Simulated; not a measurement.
# O6SiBBa6P2, a composed functional: a self-consistent calculation at fixed positions

Program: an electronic-structure code (development build), plane waves with its own PAW datasets. The cell is a crystal's, with a point defect. It was generated, and needn't be a real material.

## Input

Lengths are in Å, energies in eV and positions fractional. Keys for the starting density, mixing and convergence are left out.

```yaml
crystal:
  lattice:
    - [2.749269, 4.933401, -0.005149]
    - [-2.864676, 5.000031, 0.002399]
    - [-0.01853, -0.003897, 13.876996]
  atoms:
    - { symbol: O, position: [0.536946, 0.497079, 0.246035] }
    - { symbol: O, position: [0.453992, 0.989577, 0.748394] }
    - { symbol: O, position: [0.969938, 0.518147, 0.226959] }
    - { symbol: O, position: [0.504543, 0.474934, 0.737197] }
    - { symbol: O, position: [0.51737, 0.990665, 0.247545] }
    - { symbol: O, position: [0.056158, 0.445204, 0.754911] }
    - { symbol: Si, position: [0.37342, 0.321892, 0.755391] }
    - { symbol: B, position: [0.692737, 0.637485, 0.244664] }
    - { symbol: Ba, position: [0.343334, 0.35167, 0.099673] }
    - { symbol: Ba, position: [0.646887, 0.645442, 0.610934] }
    - { symbol: Ba, position: [0.341815, 0.352938, 0.409348] }
    - { symbol: Ba, position: [0.663746, 0.655958, 0.88639] }
    - { symbol: Ba, position: [0.970277, 0.018212, 0.252177] }
    - { symbol: Ba, position: [0.998185, 0.005354, 0.751298] }
    - { symbol: P, position: [0.012126, 0.987892, 0.011425] }
    - { symbol: P, position: [0.010989, 0.05223, 0.482917] }
kpoints:
  mp_grid: { grid: [4, 4, 2], shift: [0.0, 0.5, 0.0] }
magnetization:
  spin_polarized: false
scf:
  occupations: { method: fermi_dirac, width: 0.1021 }
  lower_state_search: "off"
hamiltonian:
  pseudopotentials: { kind: paw }
  xc:
    exchange: { pbe: { weight: 1.0, kappa: 0.453, mu: 0.2407 } }
    correlation: lda
basis:
  ecutwfc: 420
```

## Result

- Free energy: -41922.0050 eV per cell, -2620.1253 eV per atom (its zero depends on the PAW datasets)
- Energy extrapolated to zero smearing: -41921.9322 eV per cell
- Valence electrons: 113
- k-points at the start of the run: 16
- Spin: not polarised

Electrons near each atom are the smooth valence density's integral over a sphere (radii in Å: O 0.95, Si 1.40, B 1.15, Ba 1.40, P 1.39). The spheres may overlap, only waves up to 11 Å⁻¹ are summed, and the values aren't ionic charges.

| Atom | Electrons |
|---|---|
| O 1 | 5.79 |
| O 2 | 5.80 |
| O 3 | 5.85 |
| O 4 | 6.03 |
| O 5 | 5.63 |
| O 6 | 5.89 |
| Si 7 | 7.25 |
| B 8 | 4.09 |
| Ba 9 | 7.38 |
| Ba 10 | 7.44 |
| Ba 11 | 7.34 |
| Ba 12 | 7.39 |
| Ba 13 | 7.42 |
| Ba 14 | 7.44 |
| P 15 | 4.28 |
| P 16 | 4.33 |

Long-wave Fourier components of the smooth valence density, as its integral over the cell times exp(-iG·r), in electrons:

| h k l | d, Å | Re | Im |
|---|---|---|---|
| 0 0 1 | 13.877 | 0.61 | 1.53 |
| 0 0 2 | 6.939 | -38.6 | -2.35 |
| 1 1 0 | 4.966 | -1.33 | -3.10 |
| 0 1 0 | 4.936 | -7.72 | -3.91 |
| 1 0 0 | 4.838 | -7.36 | 0.39 |
| 1 1 -1 | 4.676 | -12.2 | 2.10 |
| 1 1 1 | 4.675 | 8.60 | 1.13 |
| 0 1 1 | 4.654 | -5.97 | 1.18 |
| 0 1 -1 | 4.648 | 5.66 | 2.20 |
| 0 0 3 | 4.626 | -3.60 | -3.49 |
| 1 0 -1 | 4.572 | 3.15 | 2.47 |
| 1 0 1 | 4.565 | -0.09 | -1.61 |
| 1 1 -2 | 4.039 | 5.50 | 2.73 |
| 1 1 2 | 4.037 | 4.96 | 2.79 |

This state isn't known to be the ground state.
